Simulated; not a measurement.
# Hg2Cu2F8, a composed functional: a self-consistent calculation at fixed positions

Program: an electronic-structure code (development build), plane waves with its own PAW datasets. The cell is a known structure type with other elements put in, then strained and with its atoms displaced. It was generated, and needn't be a real material.

## Input

Lengths are in Å, energies in eV and positions fractional. Keys for the starting density, mixing and convergence are left out.

```yaml
crystal:
  lattice:
    - [0.044132, 5.260876, 0.215848]
    - [5.144136, 0.044132, -0.013361]
    - [2.607074, 2.443462, -5.262443]
  atoms:
    - { symbol: Hg, position: [0.228133, 0.20508, 0.49167] }
    - { symbol: Hg, position: [0.678084, 0.784254, 0.508731] }
    - { symbol: Cu, position: [0.50172, 0.004765, 0.023487] }
    - { symbol: Cu, position: [0.00455, 0.505861, 0.059818] }
    - { symbol: F, position: [0.833563, 0.273198, 0.789516] }
    - { symbol: F, position: [0.337765, 0.43679, 0.780878] }
    - { symbol: F, position: [0.468868, 0.915149, 0.755888] }
    - { symbol: F, position: [0.98453, 0.823082, 0.734875] }
    - { symbol: F, position: [0.709506, 0.547873, 0.239295] }
    - { symbol: F, position: [0.230163, 0.687613, 0.239891] }
    - { symbol: F, position: [0.018763, 0.233325, 0.262518] }
    - { symbol: F, position: [0.588596, 0.053081, 0.254448] }
kpoints:
  mp_grid: { grid: [4, 4, 4], shift: [0.5, 0.5, 0.5] }
magnetization:
  spin_polarized: false
scf:
  occupations: { method: gaussian, width: 0.0114 }
  lower_state_search: "off"
hamiltonian:
  pseudopotentials: { kind: paw }
  xc: { exchange: r2scan, correlation: pbesol }
basis:
  ecutwfc: 500
```

## Result

- Free energy: -47436.5363 eV per cell, -3953.0447 eV per atom (its zero depends on the PAW datasets)
- Energy extrapolated to zero smearing: -47436.5358 eV per cell
- Valence electrons: 134
- k-points at the start of the run: 32
- Spin: not polarised

Electrons near each atom are the smooth valence density's integral over a sphere (radii in Å: Hg 1.40, Cu 1.40, F 0.96). The spheres may overlap, only waves up to 11 Å⁻¹ are summed, and the values aren't ionic charges.

| Atom | Electrons |
|---|---|
| Hg 1 | 18.56 |
| Hg 2 | 18.97 |
| Cu 3 | 19.18 |
| Cu 4 | 21.17 |
| F 5 | 6.72 |
| F 6 | 6.72 |
| F 7 | 6.83 |
| F 8 | 6.77 |
| F 9 | 6.87 |
| F 10 | 6.75 |
| F 11 | 7.15 |
| F 12 | 6.94 |

Long-wave Fourier components of the smooth valence density, as its integral over the cell times exp(-iG·r), in electrons:

| h k l | d, Å | Re | Im |
|---|---|---|---|
| 0 0 1 | 5.351 | 1.85 | -8.82 |
| 1 0 0 | 4.868 | -4.85 | 0.17 |
| 0 1 1 | 4.647 | -11.4 | 5.43 |
| 0 1 0 | 4.625 | 7.48 | -0.09 |
| 1 0 1 | 4.570 | 3.89 | -2.91 |
| 1 1 1 | 3.705 | -9.20 | 20.4 |
| 1 -1 0 | 3.642 | -16.0 | 12.6 |
| 1 1 0 | 3.123 | -49.5 | -7.20 |
| 1 -1 -1 | 3.098 | -52.1 | -16.5 |
| 1 0 -1 | 3.066 | 0.69 | 4.85 |
| 1 1 2 | 2.975 | -48.8 | 8.79 |
| 0 1 2 | 2.939 | 17.9 | 4.45 |
| 1 -1 1 | 2.930 | -49.7 | 5.65 |
| 0 1 -1 | 2.923 | -5.09 | -7.37 |

This state isn't known to be the ground state.
